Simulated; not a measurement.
# Cd6Y2, a composed functional: a self-consistent calculation at fixed positions

Program: an electronic-structure code (development build), plane waves with its own PAW datasets. The cell is a known structure type with other elements put in, at an estimated volume. It was generated, and needn't be a real material.

## Input

Lengths are in Å, energies in eV and positions fractional. Keys for the starting density, mixing and convergence are left out.

```yaml
crystal:
  lattice:
    - [3.477828, 5.479215, 0.0]
    - [3.477828, -5.479215, 0.0]
    - [0.0, 0.0, -4.845884]
  atoms:
    - { symbol: Cd, position: [0.3079, 0.1179, 0.75] }
    - { symbol: Cd, position: [0.6921, 0.8821, 0.25] }
    - { symbol: Cd, position: [0.1179, 0.3079, 0.25] }
    - { symbol: Cd, position: [0.8821, 0.6921, 0.75] }
    - { symbol: Cd, position: [0.8249, 0.1751, 0.75] }
    - { symbol: Cd, position: [0.1751, 0.8249, 0.25] }
    - { symbol: "Y", position: [0.3679, 0.6321, 0.75] }
    - { symbol: "Y", position: [0.6321, 0.3679, 0.25] }
kpoints:
  mp_grid: { grid: [3, 3, 4], shift: [0.0, 0.0, 0.5] }
magnetization:
  spin_polarized: false
scf:
  occupations: { method: fermi_dirac, width: 0.041 }
  lower_state_search: "off"
hamiltonian:
  pseudopotentials: { kind: paw }
  xc: { exchange: { slater: 0.37, pbe: 0.63 }, correlation: pbe }
basis:
  ecutwfc: 420
```

## Result

- Free energy: -56693.8636 eV per cell, -7086.7329 eV per atom (its zero depends on the PAW datasets)
- Energy extrapolated to zero smearing: -56693.8492 eV per cell
- Valence electrons: 142
- k-points at the start of the run: 8
- Spin: not polarised

Electrons near each atom are the smooth valence density's integral over a sphere (radii in Å: Cd 1.40, Y 1.40). The spheres may overlap, only waves up to 11 Å⁻¹ are summed, and the values aren't ionic charges.

| Atom | Electrons |
|---|---|
| Cd 1 | 18.80 |
| Cd 2 | 18.80 |
| Cd 3 | 18.80 |
| Cd 4 | 18.80 |
| Cd 5 | 18.78 |
| Cd 6 | 18.78 |
| Y 7 | 8.83 |
| Y 8 | 8.83 |

Long-wave Fourier components of the smooth valence density, as its integral over the cell times exp(-iG·r), in electrons:

| h k l | d, Å | Re | Im |
|---|---|---|---|
| 0 1 0 | 5.873 | 17.9 | 0.00 |
| 1 0 0 | 5.873 | 17.9 | 0.00 |
| 1 -1 0 | 5.479 | 3.66 | 0.00 |
| 0 1 1 | 3.738 | 9.73 | 0.00 |
| 0 1 -1 | 3.738 | -9.73 | 0.00 |
| 1 0 1 | 3.738 | -9.73 | 0.00 |
| 1 0 -1 | 3.738 | 9.73 | 0.00 |
| 1 -1 1 | 3.630 | 19.1 | 0.00 |
| 1 -1 -1 | 3.630 | -19.1 | 0.00 |
| 1 1 0 | 3.478 | -11.1 | 0.00 |
| 1 -2 0 | 3.234 | -21.9 | 0.00 |
| 2 -1 0 | 3.234 | -21.9 | 0.00 |
| 0 2 0 | 2.936 | -33.9 | 0.00 |
| 2 0 0 | 2.936 | -33.9 | 0.00 |

This state isn't known to be the ground state.
